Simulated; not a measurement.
# VSe6AgP2Nb3Mn3Si3, r2SCAN: a self-consistent calculation at fixed positions

Program: an electronic-structure code (development build), plane waves with its own PAW datasets. The cell is a stack of two films. It was generated, and needn't be a real material.

## Input

Lengths are in Å, energies in eV and positions fractional. Keys for the starting density, mixing and convergence are left out.

```yaml
crystal:
  lattice:
    - [6.509255, 0.057396, 0.002039]
    - [-3.295698, -5.59083, -0.015588]
    - [0.003373, 0.027849, 10.666642]
  atoms:
    - { symbol: V, position: [0.692047, 0.90433, 0.315588] }
    - { symbol: Se, position: [0.988547, 0.165477, 0.140494] }
    - { symbol: Se, position: [0.984335, 0.892536, 0.462203] }
    - { symbol: Ag, position: [0.994805, 0.524073, 0.306401] }
    - { symbol: Se, position: [0.392287, 0.894486, 0.150874] }
    - { symbol: Se, position: [0.392908, 0.57697, 0.470406] }
    - { symbol: P, position: [0.343715, 0.194552, 0.208527] }
    - { symbol: P, position: [0.349827, 0.175969, 0.414692] }
    - { symbol: Se, position: [0.63323, 0.16842, 0.468332] }
    - { symbol: Se, position: [0.654333, 0.574693, 0.158085] }
    - { symbol: Nb, position: [0.1243, 0.676264, 0.904756] }
    - { symbol: Nb, position: [0.518195, 0.457289, 0.908817] }
    - { symbol: Nb, position: [0.718291, 0.077718, 0.911868] }
    - { symbol: Mn, position: [0.099665, 0.308113, 0.740535] }
    - { symbol: Mn, position: [0.852906, 0.818855, 0.741828] }
    - { symbol: Mn, position: [0.366876, 0.076497, 0.742714] }
    - { symbol: Si, position: [0.766544, 0.409222, 0.737849] }
    - { symbol: Si, position: [0.432155, 0.723268, 0.724077] }
    - { symbol: Si, position: [0.120469, 0.063665, 0.910287] }
kpoints:
  mp_grid: { grid: [3, 3, 2], shift: [0.5, 0.5, 0.5] }
magnetization:
  spin_polarized: false
scf:
  occupations: { method: fermi_dirac, width: 0.0169 }
  lower_state_search: "off"
hamiltonian:
  pseudopotentials: { kind: paw }
  xc: r2scan
basis:
  ecutwfc: 500
```

## Result

- Free energy: -72220.5583 eV per cell, -3801.0820 eV per atom (its zero depends on the PAW datasets)
- Energy extrapolated to zero smearing: -72220.5450 eV per cell
- Valence electrons: 234
- k-points at the start of the run: 9
- Spin: not polarised

Electrons near each atom are the smooth valence density's integral over a sphere (radii in Å: V 1.40, Se 1.40, Ag 1.40, P 1.39, Nb 1.40, Mn 1.40, Si 1.40). The spheres may overlap, only waves up to 11 Å⁻¹ are summed, and the values aren't ionic charges.

| Atom | Electrons |
|---|---|
| V 1 | 12.13 |
| Se 2 | 15.11 |
| Se 3 | 15.15 |
| Ag 4 | 17.88 |
| Se 5 | 15.15 |
| Se 6 | 14.94 |
| P 7 | 4.89 |
| P 8 | 5.35 |
| Se 9 | 15.43 |
| Se 10 | 15.12 |
| Nb 11 | 11.14 |
| Nb 12 | 11.20 |
| Nb 13 | 11.09 |
| Mn 14 | 14.45 |
| Mn 15 | 14.51 |
| Mn 16 | 14.57 |
| Si 17 | 3.53 |
| Si 18 | 3.35 |
| Si 19 | 3.74 |

Long-wave Fourier components of the smooth valence density, as its integral over the cell times exp(-iG·r), in electrons:

| h k l | d, Å | Re | Im |
|---|---|---|---|
| 0 0 1 | 10.666 | -1.45 | -9.56 |
| 1 -1 0 | 5.658 | 4.74 | 6.96 |
| 1 0 0 | 5.578 | 1.86 | 8.65 |
| 0 1 0 | 5.561 | 13.4 | 3.54 |
| 0 0 2 | 5.333 | -27.1 | 23.0 |
| 1 -1 1 | 5.005 | 7.96 | 13.7 |
| 1 -1 -1 | 4.992 | -10.3 | -13.0 |
| 1 0 -1 | 4.947 | -15.4 | -3.85 |
| 0 1 -1 | 4.942 | -14.2 | -10.7 |
| 1 0 1 | 4.939 | 12.9 | 1.05 |
| 0 1 1 | 4.921 | 9.16 | 4.11 |
| 1 -1 2 | 3.887 | 0.37 | -12.3 |
| 1 -1 -2 | 3.875 | -3.11 | 14.9 |
| 0 1 -2 | 3.859 | 4.68 | 8.83 |

This state isn't known to be the ground state.
